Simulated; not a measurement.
# Rh5Mg2B4, a composed functional: a self-consistent calculation at fixed positions

Program: an electronic-structure code (development build), plane waves with its own PAW datasets. The cell is a known structure type with other elements put in, then strained and with its atoms displaced. It was generated, and needn't be a real material.

## Input

Lengths are in Å, energies in eV and positions fractional. Keys for the starting density, mixing and convergence are left out.

```yaml
crystal:
  lattice:
    - [-5.046088, -0.042557, 0.053684]
    - [2.466689, 0.000409, 5.604509]
    - [2.561497, 5.002923, -0.044805]
  atoms:
    - { symbol: Rh, position: [0.310585, 0.522911, 0.55016] }
    - { symbol: Rh, position: [0.799346, 0.498315, 0.502533] }
    - { symbol: Rh, position: [0.965164, 0.974299, 0.530622] }
    - { symbol: Rh, position: [0.504267, 0.972899, 0.512901] }
    - { symbol: Rh, position: [0.49578, 0.98246, 0.005702] }
    - { symbol: Mg, position: [0.095128, 0.28525, 0.967218] }
    - { symbol: Mg, position: [0.850988, 0.720332, 0.985714] }
    - { symbol: B, position: [0.464582, 0.267329, 0.645508] }
    - { symbol: B, position: [0.805668, 0.228999, 0.355487] }
    - { symbol: B, position: [0.539058, 0.769974, 0.300103] }
    - { symbol: B, position: [0.194798, 0.72406, 0.642177] }
kpoints:
  mp_grid: { grid: [4, 3, 4], shift: [0.5, 0.0, 0.5] }
magnetization:
  spin_polarized: false
scf:
  occupations: { method: fermi_dirac }
  lower_state_search: "off"
hamiltonian:
  pseudopotentials: { kind: paw }
  xc:
    exchange: { pbe: { weight: 1.0, kappa: 0.681, mu: 0.2518 } }
    correlation: pbe
basis:
  ecutwfc: 420
```

## Result

- Free energy: -36593.6055 eV per cell, -3326.6914 eV per atom (its zero depends on the PAW datasets)
- Energy extrapolated to zero smearing: -36593.5405 eV per cell
- Valence electrons: 117
- k-points at the start of the run: 24
- Spin: not polarised

Electrons near each atom are the smooth valence density's integral over a sphere (radii in Å: Rh 1.40, Mg 1.40, B 1.15). The spheres may overlap, only waves up to 11 Å⁻¹ are summed, and the values aren't ionic charges.

| Atom | Electrons |
|---|---|
| Rh 1 | 17.23 |
| Rh 2 | 17.14 |
| Rh 3 | 17.15 |
| Rh 4 | 17.16 |
| Rh 5 | 16.62 |
| Mg 6 | 8.81 |
| Mg 7 | 8.88 |
| B 8 | 3.12 |
| B 9 | 3.27 |
| B 10 | 3.56 |
| B 11 | 4.10 |

Long-wave Fourier components of the smooth valence density, as its integral over the cell times exp(-iG·r), in electrons:

| h k l | d, Å | Re | Im |
|---|---|---|---|
| 0 1 0 | 5.630 | 10.9 | 8.56 |
| 0 0 1 | 4.981 | -29.7 | 10.1 |
| 1 0 -1 | 4.235 | -7.12 | -4.81 |
| 1 0 0 | 4.178 | -5.55 | 5.24 |
| 1 -1 -1 | 4.171 | -1.01 | -4.35 |
| 1 -1 0 | 4.135 | -8.40 | 7.05 |
| 0 1 -1 | 3.744 | 9.25 | -1.09 |
| 0 1 1 | 3.718 | 9.43 | -6.03 |
| 1 1 -1 | 2.922 | -18.3 | -6.30 |
| 1 1 0 | 2.897 | -18.2 | -1.27 |
| 1 -2 -1 | 2.860 | -27.0 | -3.42 |
| 1 -2 0 | 2.854 | -17.9 | 2.31 |
| 0 2 0 | 2.815 | 31.4 | 6.51 |
| 1 0 -2 | 2.723 | 5.68 | 1.43 |

This state isn't known to be the ground state.
